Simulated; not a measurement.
# ZrRh, PBE: a self-consistent calculation at fixed positions

Program: an electronic-structure code (development build), plane waves with its own PAW datasets. The cell matches entry 1523941 of the Crystallography Open Database, at 1.081 times its volume per atom.

## Input

Lengths are in Å, energies in eV and positions fractional. Keys for the starting density, mixing and convergence are left out.

```yaml
crystal:
  lattice:
    - [3.341179, 0.0, 0.0]
    - [0.0, 3.341179, 0.0]
    - [0.0, 0.0, 3.341179]
  atoms:
    - { symbol: Zr, position: [0.5, 0.5, 0.5] }
    - { symbol: Rh, position: [0.0, 0.0, 0.0] }
kpoints:
  mp_grid: { grid: [5, 5, 5], shift: [0.0, 0.0, 0.0] }
magnetization:
  spin_polarized: false
scf:
  occupations: { method: fermi_dirac }
  lower_state_search: "off"
hamiltonian:
  pseudopotentials: { kind: paw }
  xc: pbe
basis:
  ecutwfc: 420
```

## Result

- Free energy: -10588.2115 eV per cell, -5294.1057 eV per atom (its zero depends on the PAW datasets)
- Energy extrapolated to zero smearing: -10588.1602 eV per cell
- Valence electrons: 29
- k-points at the start of the run: 10
- Spin: not polarised

Electrons near each atom are the smooth valence density's integral over a sphere (radii in Å: Zr 1.40, Rh 1.40). The spheres may overlap, only waves up to 11 Å⁻¹ are summed, and the values aren't ionic charges.

| Atom | Electrons |
|---|---|
| Zr 1 | 10.01 |
| Rh 2 | 16.26 |

Long-wave Fourier components of the smooth valence density, as its integral over the cell times exp(-iG·r), in electrons:

| h k l | d, Å | Re | Im |
|---|---|---|---|
| 0 0 1 | 3.341 | 5.04 | 0.00 |
| 0 1 0 | 3.341 | 5.04 | 0.00 |
| 1 0 0 | 3.341 | 5.04 | 0.00 |
| 0 1 1 | 2.363 | 12.6 | 0.00 |
| 0 1 -1 | 2.363 | 12.6 | 0.00 |
| 1 0 1 | 2.363 | 12.6 | 0.00 |
| 1 0 -1 | 2.363 | 12.6 | 0.00 |
| 1 1 0 | 2.363 | 12.6 | 0.00 |
| 1 -1 0 | 2.363 | 12.6 | 0.00 |
| 1 1 1 | 1.929 | 3.27 | 0.00 |
| 1 1 -1 | 1.929 | 3.27 | 0.00 |
| 1 -1 1 | 1.929 | 3.27 | 0.00 |
| 1 -1 -1 | 1.929 | 3.27 | 0.00 |
| 0 0 2 | 1.671 | 6.84 | 0.00 |

This state isn't known to be the ground state.
